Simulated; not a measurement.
# O7SrAl2B2Be, r2SCAN: a self-consistent calculation at fixed positions

Program: an electronic-structure code (development build), plane waves with its own PAW datasets. The cell is a crystal's, with a point defect. It was generated, and needn't be a real material.

## Input

Lengths are in Å, energies in eV and positions fractional. Keys for the starting density, mixing and convergence are left out.

```yaml
crystal:
  lattice:
    - [2.54855, 4.394505, 0.095505]
    - [-2.533287, 4.385693, 0.080896]
    - [0.018682, -2.761028, 8.298815]
  atoms:
    - { symbol: O, position: [0.492116, 0.502475, 0.497306] }
    - { symbol: O, position: [0.31536, 0.957509, 0.791026] }
    - { symbol: O, position: [0.513598, 0.321121, 0.792046] }
    - { symbol: O, position: [0.95613, 0.512743, 0.793843] }
    - { symbol: O, position: [0.47818, 0.050409, 0.206085] }
    - { symbol: O, position: [0.047934, 0.678978, 0.20748] }
    - { symbol: O, position: [0.685387, 0.483894, 0.209013] }
    - { symbol: Sr, position: [0.999502, 0.992259, 0.000582] }
    - { symbol: Al, position: [0.567393, 0.569684, 0.708776] }
    - { symbol: Al, position: [0.4248, 0.43252, 0.289561] }
    - { symbol: B, position: [0.736642, 0.733913, 0.208118] }
    - { symbol: B, position: [0.269276, 0.256531, 0.791604] }
    - { symbol: Be, position: [0.197876, 0.184114, 0.463667] }
kpoints:
  mp_grid: { grid: [4, 4, 2], shift: [0.0, 0.0, 0.0] }
magnetization:
  spin_polarized: false
scf:
  occupations: { method: fermi_dirac }
  lower_state_search: "off"
hamiltonian:
  pseudopotentials: { kind: paw }
  xc: r2scan
basis:
  ecutwfc: 500
```

## Result

- Free energy: -9035.7745 eV per cell, -695.0596 eV per atom (its zero depends on the PAW datasets)
- Energy extrapolated to zero smearing: -9035.7741 eV per cell
- Valence electrons: 66
- k-points at the start of the run: 20
- Spin: not polarised

Electrons near each atom are the smooth valence density's integral over a sphere (radii in Å: O 0.95, Sr 1.40, Al 1.40, B 1.15, Be 1.31). The spheres may overlap, only waves up to 11 Å⁻¹ are summed, and the values aren't ionic charges.

| Atom | Electrons |
|---|---|
| O 1 | 5.81 |
| O 2 | 5.92 |
| O 3 | 5.91 |
| O 4 | 5.86 |
| O 5 | 5.86 |
| O 6 | 5.89 |
| O 7 | 5.91 |
| Sr 8 | 7.94 |
| Al 9 | 3.94 |
| Al 10 | 4.18 |
| B 11 | 4.36 |
| B 12 | 4.56 |
| Be 13 | 1.16 |

Long-wave Fourier components of the smooth valence density, as its integral over the cell times exp(-iG·r), in electrons:

| h k l | d, Å | Re | Im |
|---|---|---|---|
| 0 0 1 | 8.352 | 10.4 | -0.47 |
| 1 0 0 | 4.356 | -5.55 | -1.66 |
| 0 1 0 | 4.337 | -5.87 | -0.89 |
| 1 1 -1 | 4.293 | -5.55 | 0.71 |
| 1 1 0 | 4.193 | 2.42 | -0.34 |
| 0 0 2 | 4.176 | -19.6 | 0.50 |
| 0 1 -1 | 4.125 | 2.82 | 0.75 |
| 1 0 -1 | 4.123 | 3.06 | 1.17 |
| 1 0 1 | 3.646 | 16.7 | 0.79 |
| 0 1 1 | 3.622 | 16.5 | 0.95 |
| 1 1 -2 | 3.528 | 15.8 | 0.15 |
| 1 1 1 | 3.368 | 1.37 | 0.64 |
| 0 1 -2 | 3.278 | 1.16 | 0.48 |
| 1 0 -2 | 3.268 | 1.04 | -0.36 |

This state isn't known to be the ground state.
